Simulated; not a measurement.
# Sb2NdNi2, PBE: a self-consistent calculation at fixed positions

Program: an electronic-structure code (development build), plane waves with its own PAW datasets. The cell matches entry 1538980 of the Crystallography Open Database, at 1.042 times its volume per atom.

## Input

Lengths are in Å, energies in eV and positions fractional. Keys for the starting density, mixing and convergence are left out.

```yaml
crystal:
  lattice:
    - [-2.17714541, 2.17714541, 5.02086735]
    - [2.17714541, -2.17714541, 5.02086735]
    - [2.17714541, 2.17714541, -5.02086735]
  atoms:
    - { symbol: Sb, position: [0.375, 0.375, 0.0] }
    - { symbol: Sb, position: [0.625, 0.625, 0.0] }
    - { symbol: Nd, position: [0.0, 0.0, 0.0], spin: 2.07 }
    - { symbol: Ni, position: [0.75, 0.25, 0.5], spin: -1.0 }
    - { symbol: Ni, position: [0.25, 0.75, 0.5], spin: 4.99 }
kpoints:
  mp_grid: { grid: [5, 5, 6], shift: [0.0, 0.0, 0.0] }
magnetization:
  spin_polarized: true
scf:
  occupations: { method: tetrahedron }
  lower_state_search: "off"
hamiltonian:
  pseudopotentials: { kind: paw }
  xc: pbe
basis:
  ecutwfc: 420
```

## Result

- Free energy: -31981.6159 eV per cell, -6396.3232 eV per atom (its zero depends on the PAW datasets)
- Valence electrons: 80
- Spin: collinear
- Total spin moment of the cell: about 3.3 μB

Electrons near each atom are the smooth valence density's integral over a sphere (radii in Å: Sb 1.40, Nd 1.40, Ni 1.38). The spheres may overlap, only waves up to 11 Å⁻¹ are summed, and the values aren't ionic charges. The spin moments are the program's own, from other spheres that don't overlap.

| Atom | Electrons | Spin moment, μB |
|---|---|---|
| Sb 1 | 13.54 | -0.01 |
| Sb 2 | 13.54 | -0.01 |
| Nd 3 | 11.59 | 3.27 |
| Ni 4 | 17.81 | -0.03 |
| Ni 5 | 17.81 | -0.03 |

Long-wave Fourier components of the smooth valence density, as its integral over the cell times exp(-iG·r), in electrons:

| h k l | d, Å | Re | Im |
|---|---|---|---|
| 1 1 -1 | 5.021 | -22.1 | 0.00 |
| 0 1 0 | 3.995 | -6.51 | 0.00 |
| 0 1 -1 | 3.995 | -6.51 | 0.00 |
| 1 0 0 | 3.995 | -6.51 | 0.00 |
| 1 0 -1 | 3.995 | -6.51 | 0.00 |
| 0 0 1 | 3.079 | -2.80 | 0.00 |
| 1 -1 0 | 3.079 | -2.81 | 0.00 |
| 1 2 -2 | 2.654 | 16.8 | 0.00 |
| 1 2 -1 | 2.654 | 16.8 | 0.00 |
| 2 1 -2 | 2.654 | 16.8 | 0.00 |
| 2 1 -1 | 2.654 | 16.8 | 0.00 |
| 0 2 -1 | 2.625 | 30.9 | 0.00 |
| 1 1 0 | 2.625 | 30.9 | 0.00 |
| 1 1 -2 | 2.625 | 30.9 | 0.00 |

This state isn't known to be the ground state. An open f shell has many self-consistent states, and a run often ends in a higher one.
